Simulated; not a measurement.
# Cs4P6, r2SCANh: a self-consistent calculation at fixed positions

Program: an electronic-structure code (development build), plane waves with its own PAW datasets. The cell is a known structure type with other elements put in, at an estimated volume. It was generated, and needn't be a real material.

## Input

Lengths are in Å, energies in eV and positions fractional. Keys for the starting density, mixing and convergence are left out.

```yaml
crystal:
  lattice:
    - [-4.751361, 0.0, 4.440386]
    - [4.751361, 0.0, 4.440386]
    - [0.0, 7.209591, 4.440386]
  atoms:
    - { symbol: Cs, position: [0.718, 0.282, 0.0] }
    - { symbol: Cs, position: [0.282, 0.718, 0.0] }
    - { symbol: Cs, position: [0.75, 0.25, 0.5] }
    - { symbol: Cs, position: [0.25, 0.75, 0.5] }
    - { symbol: P, position: [0.1333, 0.1333, 0.147] }
    - { symbol: P, position: [0.2803, 0.2803, 0.853] }
    - { symbol: P, position: [0.8667, 0.8667, 0.853] }
    - { symbol: P, position: [0.7197, 0.7197, 0.147] }
    - { symbol: P, position: [0.8519, 0.8519, 0.2962] }
    - { symbol: P, position: [0.1481, 0.1481, 0.7038] }
kpoints:
  mp_grid: { grid: [2, 2, 2], shift: [0, 0, 0] }
magnetization:
  spin_polarized: false
scf:
  occupations: { method: fermi_dirac }
hamiltonian:
  pseudopotentials: { kind: paw }
  xc: r2scanh
basis:
  ecutwfc: 500
```

## Result

The hybrid ran on the mesh above. Its free energy and density were then corrected to a 3×3×3 mesh, by adding the change that an r2SCAN run showed between the two meshes.

- Free energy: -27303.9011 eV per cell, -2730.3901 eV per atom (its zero depends on the PAW datasets)
- Valence electrons: 66
- k-points at the start of the run: 5
- Spin: not polarised

Electrons near each atom are the smooth valence density's integral over a sphere (radii in Å: Cs 1.40, P 1.39). The spheres may overlap, only waves up to 11 Å⁻¹ are summed, and the values aren't ionic charges.

| Atom | Electrons |
|---|---|
| Cs 1 | 6.74 |
| Cs 2 | 6.74 |
| Cs 3 | 6.71 |
| Cs 4 | 6.71 |
| P 5 | 4.84 |
| P 6 | 4.84 |
| P 7 | 4.84 |
| P 8 | 4.84 |
| P 9 | 4.82 |
| P 10 | 4.82 |

Long-wave Fourier components of the smooth valence density, as its integral over the cell times exp(-iG·r), in electrons:

| h k l | d, Å | Re | Im |
|---|---|---|---|
| 0 0 1 | 7.210 | 7.91 | 0.00 |
| 0 1 0 | 5.917 | 5.81 | 0.00 |
| 0 1 1 | 5.917 | 5.81 | 0.00 |
| 1 0 0 | 5.917 | 5.81 | 0.00 |
| 1 0 1 | 5.917 | 5.81 | 0.00 |
| 1 -1 0 | 4.751 | -1.21 | 0.00 |
| 1 1 1 | 4.440 | -4.72 | 0.00 |
| 1 -1 1 | 3.967 | 5.72 | 0.00 |
| 1 -1 -1 | 3.967 | 5.72 | 0.00 |
| 0 1 2 | 3.862 | -6.45 | 0.00 |
| 0 1 -1 | 3.862 | -6.45 | 0.00 |
| 1 0 2 | 3.862 | -6.45 | 0.00 |
| 1 0 -1 | 3.862 | -6.45 | 0.00 |
| 1 1 0 | 3.781 | 10.1 | 0.00 |

This state isn't known to be the ground state.
